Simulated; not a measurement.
# SNb, PBE: a self-consistent calculation at fixed positions

Program: an electronic-structure code (development build), plane waves with its own PAW datasets. The cell is a known structure type with other elements put in, then strained and with its atoms displaced. It was generated, and needn't be a real material.

## Input

Lengths are in Å, energies in eV and positions fractional. Keys for the starting density, mixing and convergence are left out.

```yaml
crystal:
  lattice:
    - [0.033897, 2.612995, 2.599418]
    - [2.717196, -0.008913, 2.642227]
    - [2.747676, 2.686285, -0.039393]
  atoms:
    - { symbol: S, position: [0.596321, 0.523006, 0.41601] }
    - { symbol: Nb, position: [0.954392, 0.959901, 0.068785] }
kpoints:
  mp_grid: { grid: [6, 6, 6], shift: [0.0, 0.0, 0.0] }
magnetization:
  spin_polarized: false
scf:
  occupations: { method: fermi_dirac, width: 0.0635 }
  lower_state_search: "off"
hamiltonian:
  pseudopotentials: { kind: paw }
  xc: pbe
basis:
  ecutwfc: 420
```

## Result

- Free energy: -5454.3212 eV per cell, -2727.1606 eV per atom (its zero depends on the PAW datasets)
- Energy extrapolated to zero smearing: -5454.3079 eV per cell
- Valence electrons: 19
- k-points at the start of the run: 112
- Spin: not polarised

Electrons near each atom are the smooth valence density's integral over a sphere (radii in Å: S 1.32, Nb 1.40). The spheres may overlap, only waves up to 11 Å⁻¹ are summed, and the values aren't ionic charges.

| Atom | Electrons |
|---|---|
| S 1 | 5.76 |
| Nb 2 | 11.48 |

Long-wave Fourier components of the smooth valence density, as the integral over the cell of the density times exp(-iG·r), in electrons:

| h k l | d, Å | Re | Im |
|---|---|---|---|
| 0 0 1 | 3.138 | 4.02 | -4.52 |
| 0 1 0 | 3.091 | 4.05 | 2.20 |
| 1 1 1 | 3.075 | 4.26 | 1.39 |
| 1 0 0 | 3.024 | 4.38 | 3.55 |
| 0 1 1 | 2.715 | 7.92 | -0.29 |
| 1 0 1 | 2.653 | 7.84 | -1.02 |
| 1 1 0 | 2.640 | 6.34 | 1.63 |
| 1 1 2 | 1.921 | 3.98 | -0.91 |
| 0 1 -1 | 1.901 | 3.06 | 1.70 |
| 1 2 1 | 1.894 | 3.63 | 0.90 |
| 1 0 -1 | 1.891 | 2.72 | 1.64 |
| 1 -1 0 | 1.875 | 3.87 | -0.16 |
| 2 1 1 | 1.843 | 3.21 | 0.79 |
| 0 1 2 | 1.644 | 1.92 | -1.55 |

This state isn't known to be the ground state.
